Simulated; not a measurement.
# Si2InLu, HSE06: a self-consistent calculation at fixed positions

Program: an electronic-structure code (development build), plane waves with its own PAW datasets. The cell is a known structure type with other elements put in, then strained and with its atoms displaced. It was generated, and needn't be a real material.

## Input

Lengths are in Å, energies in eV and positions fractional. Keys for the starting density, mixing and convergence are left out.

```yaml
crystal:
  lattice:
    - [-0.00645, 3.429152, 3.415076]
    - [3.341749, 0.012139, 3.396487]
    - [3.366802, 3.435615, -0.012913]
  atoms:
    - { symbol: Si, position: [0.278913, 0.261026, 0.266131] }
    - { symbol: Si, position: [0.798355, 0.727529, 0.712504] }
    - { symbol: In, position: [0.001844, 0.002852, 0.006637] }
    - { symbol: Lu, position: [0.460436, 0.522791, 0.517157] }
kpoints:
  mp_grid: { grid: [3, 3, 3], shift: [0, 0, 0] }
magnetization:
  spin_polarized: false
scf:
  occupations: { method: fermi_dirac }
hamiltonian:
  pseudopotentials: { kind: paw }
  xc: hse06
basis:
  ecutwfc: 420
```

## Result

The hybrid ran on the mesh above. Its free energy and density were then corrected to a 5×5×5 mesh, by adding the change that a PBE run showed between the two meshes.

- Free energy: -21605.5781 eV per cell, -5401.3945 eV per atom (its zero depends on the PAW datasets)
- Valence electrons: 46
- k-points at the start of the run: 14
- Spin: not polarised

Electrons near each atom are the smooth valence density's integral over a sphere (radii in Å: Si 1.40, In 1.40, Lu 1.40). The spheres may overlap, only waves up to 11 Å⁻¹ are summed, and the values aren't ionic charges.

| Atom | Electrons |
|---|---|
| Si 1 | 3.23 |
| Si 2 | 3.27 |
| In 3 | 11.50 |
| Lu 4 | 23.01 |

Long-wave Fourier components of the smooth valence density, as its integral over the cell times exp(-iG·r), in electrons:

| h k l | d, Å | Re | Im |
|---|---|---|---|
| 0 0 1 | 3.941 | -11.0 | 1.72 |
| 1 0 0 | 3.931 | -9.56 | -5.07 |
| 1 1 1 | 3.921 | -9.59 | -0.75 |
| 0 1 0 | 3.902 | -10.6 | 2.65 |
| 1 0 1 | 3.426 | 23.7 | 2.73 |
| 1 1 0 | 3.412 | 23.7 | 2.36 |
| 0 1 1 | 3.357 | 23.2 | -5.38 |
| 2 1 1 | 2.420 | 21.0 | 2.79 |
| 0 1 -1 | 2.416 | 21.8 | -0.41 |
| 1 1 2 | 2.405 | 21.4 | -2.35 |
| 1 0 -1 | 2.404 | 20.6 | 5.09 |
| 1 -1 0 | 2.391 | 20.3 | 5.43 |
| 1 2 1 | 2.382 | 21.1 | -2.71 |
| 1 0 2 | 2.065 | -8.02 | -0.98 |

This state isn't known to be the ground state.
